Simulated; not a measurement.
# Sr4Pb4As6, revPBE: a self-consistent calculation at fixed positions

Program: an electronic-structure code (development build), plane waves with its own PAW datasets. The cell is a known structure type with other elements put in, at an estimated volume. It was generated, and needn't be a real material.

## Input

Lengths are in Å, energies in eV and positions fractional. Keys for the starting density, mixing and convergence are left out.

```yaml
crystal:
  lattice:
    - [0.0, 4.585571, 0.0]
    - [8.694072, -2.292785, 0.0]
    - [-1.108328, 2.292785, -10.337698]
  atoms:
    - { symbol: Sr, position: [0.26694, 0.86979, 0.33591] }
    - { symbol: Sr, position: [0.73306, 0.13021, 0.66409] }
    - { symbol: Sr, position: [0.39248, 0.73675, 0.95179] }
    - { symbol: Sr, position: [0.60752, 0.26325, 0.04821] }
    - { symbol: Pb, position: [0.03802, 0.76172, 0.68568] }
    - { symbol: Pb, position: [0.96198, 0.23828, 0.31432] }
    - { symbol: Pb, position: [0.4113, 0.4737, 0.6511] }
    - { symbol: Pb, position: [0.5887, 0.5263, 0.3489] }
    - { symbol: As, position: [0.07517, 0.02567, 0.87533] }
    - { symbol: As, position: [0.92483, 0.97433, 0.12467] }
    - { symbol: As, position: [0.15194, 0.50662, 0.20274] }
    - { symbol: As, position: [0.84806, 0.49338, 0.79726] }
    - { symbol: As, position: [0.3892, 0.23654, 0.45814] }
    - { symbol: As, position: [0.6108, 0.76346, 0.54186] }
kpoints:
  mp_grid: { grid: [4, 2, 2], shift: [0.5, 0.0, 0.5] }
magnetization:
  spin_polarized: false
scf:
  occupations: { method: gaussian, width: 0.0164 }
  lower_state_search: "off"
hamiltonian:
  pseudopotentials: { kind: paw }
  xc: revpbe
basis:
  ecutwfc: 420
```

## Result

- Free energy: -91031.6385 eV per cell, -6502.2599 eV per atom (its zero depends on the PAW datasets)
- Energy extrapolated to zero smearing: -91031.6384 eV per cell
- Valence electrons: 186
- k-points at the start of the run: 8
- Spin: not polarised

Electrons near each atom are the smooth valence density's integral over a sphere (radii in Å: Sr 1.40, Pb 1.40, As 1.40). The spheres may overlap, only waves up to 11 Å⁻¹ are summed, and the values aren't ionic charges.

| Atom | Electrons |
|---|---|
| Sr 1 | 8.00 |
| Sr 2 | 8.00 |
| Sr 3 | 7.96 |
| Sr 4 | 7.96 |
| Pb 5 | 12.17 |
| Pb 6 | 12.17 |
| Pb 7 | 12.17 |
| Pb 8 | 12.17 |
| As 9 | 13.95 |
| As 10 | 13.95 |
| As 11 | 14.13 |
| As 12 | 14.13 |
| As 13 | 14.16 |
| As 14 | 14.16 |

Long-wave Fourier components of the smooth valence density, as its integral over the cell times exp(-iG·r), in electrons:

| h k l | d, Å | Re | Im |
|---|---|---|---|
| 0 0 1 | 10.338 | -16.5 | 0.00 |
| 0 1 0 | 8.645 | -10.6 | 0.00 |
| 0 1 -1 | 7.009 | 31.7 | 0.00 |
| 0 1 1 | 6.309 | -1.25 | 0.00 |
| 0 0 2 | 5.169 | -16.3 | 0.00 |
| 0 1 -2 | 4.660 | 10.4 | 0.00 |
| 1 0 0 | 4.358 | 8.20 | 0.00 |
| 1 -1 1 | 4.358 | 8.21 | 0.00 |
| 0 2 0 | 4.322 | 9.20 | 0.00 |
| 1 0 1 | 4.310 | 20.0 | 0.00 |
| 1 -1 0 | 4.310 | 20.0 | 0.00 |
| 0 1 2 | 4.242 | 34.8 | 0.00 |
| 0 2 -1 | 4.148 | 25.6 | 0.00 |
| 0 2 1 | 3.845 | 36.4 | 0.00 |

This state isn't known to be the ground state.
